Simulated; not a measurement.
# Sn2Rh2S2Rb2O3, r2SCAN: a self-consistent calculation at fixed positions

Program: an electronic-structure code (development build), plane waves with its own PAW datasets. The cell is a stack of two films. It was generated, and needn't be a real material.

## Input

Lengths are in Å, energies in eV and positions fractional. Keys for the starting density, mixing and convergence are left out.

```yaml
crystal:
  lattice:
    - [4.204615, -0.019375, -0.091335]
    - [0.019375, -4.158715, -0.094539]
    - [-0.326438, 0.337888, 14.408429]
  atoms:
    - { symbol: Sn, position: [0.15612, 0.521646, 0.22841] }
    - { symbol: Sn, position: [0.647778, 0.026547, 0.040372] }
    - { symbol: Rh, position: [0.67544, 0.541591, 0.128295], spin: 1.0 }
    - { symbol: Rh, position: [0.146945, 0.017444, 0.132657], spin: 1.0 }
    - { symbol: S, position: [0.136033, 0.498991, 0.426739] }
    - { symbol: S, position: [0.652111, 0.008961, 0.30068] }
    - { symbol: Rb, position: [0.384452, 0.562932, 0.871759] }
    - { symbol: Rb, position: [0.393049, 0.546723, 0.589706] }
    - { symbol: O, position: [0.90437, 0.049146, 0.616028] }
    - { symbol: O, position: [0.916974, 0.054138, 0.852604] }
    - { symbol: O, position: [0.874562, 0.077415, 0.730855] }
kpoints:
  mp_grid: { grid: [4, 4, 2], shift: [0.0, 0.0, 0.0] }
magnetization:
  spin_polarized: true
scf:
  occupations: { method: fermi_dirac }
hamiltonian:
  pseudopotentials: { kind: paw }
  xc: r2scan
basis:
  ecutwfc: 500
```

## Result

- Free energy: -34972.2208 eV per cell, -3179.2928 eV per atom (its zero depends on the PAW datasets)
- Energy extrapolated to zero smearing: -34972.1232 eV per cell
- Valence electrons: 110
- k-points at the start of the run: 20
- Spin: collinear
- Total spin moment of the cell: about 3.4 μB

Electrons near each atom are the smooth valence density's integral over a sphere (radii in Å: Sn 1.40, Rh 1.40, S 1.32, Rb 1.40, O 0.95). The spheres may overlap, only waves up to 11 Å⁻¹ are summed, and the values aren't ionic charges. The spin moments are the program's own, from other spheres that don't overlap.

| Atom | Electrons | Spin moment, μB |
|---|---|---|
| Sn 1 | 12.41 | -0.01 |
| Sn 2 | 12.64 | -0.01 |
| Rh 3 | 16.59 | 0.05 |
| Rh 4 | 16.57 | 0.08 |
| S 5 | 5.01 | 0.60 |
| S 6 | 4.93 | 0.28 |
| Rb 7 | 7.48 | -0.01 |
| Rb 8 | 7.54 | 0.01 |
| O 9 | 5.36 | 0.69 |
| O 10 | 5.38 | 0.63 |
| O 11 | 5.30 | 0.55 |

Long-wave Fourier components of the smooth valence density, as its integral over the cell times exp(-iG·r), in electrons:

| h k l | d, Å | Re | Im |
|---|---|---|---|
| 0 0 1 | 14.387 | 27.7 | -23.8 |
| 0 0 2 | 7.193 | -7.69 | -34.0 |
| 0 0 3 | 4.796 | -19.6 | -5.29 |
| 1 0 0 | 4.201 | 5.44 | 2.89 |
| 0 1 0 | 4.155 | 3.75 | -0.38 |
| 1 0 -1 | 4.082 | 1.33 | 8.88 |
| 0 1 -1 | 4.042 | 5.78 | -9.25 |
| 1 0 1 | 3.986 | -12.2 | 8.46 |
| 0 1 1 | 3.944 | 14.3 | 10.3 |
| 1 0 -2 | 3.700 | -18.1 | 6.68 |
| 0 1 -2 | 3.672 | 4.28 | 5.09 |
| 0 0 4 | 3.597 | -24.4 | -5.68 |
| 1 0 2 | 3.560 | -8.06 | 5.00 |
| 0 1 2 | 3.529 | 5.19 | -3.71 |

This state isn't known to be the ground state.
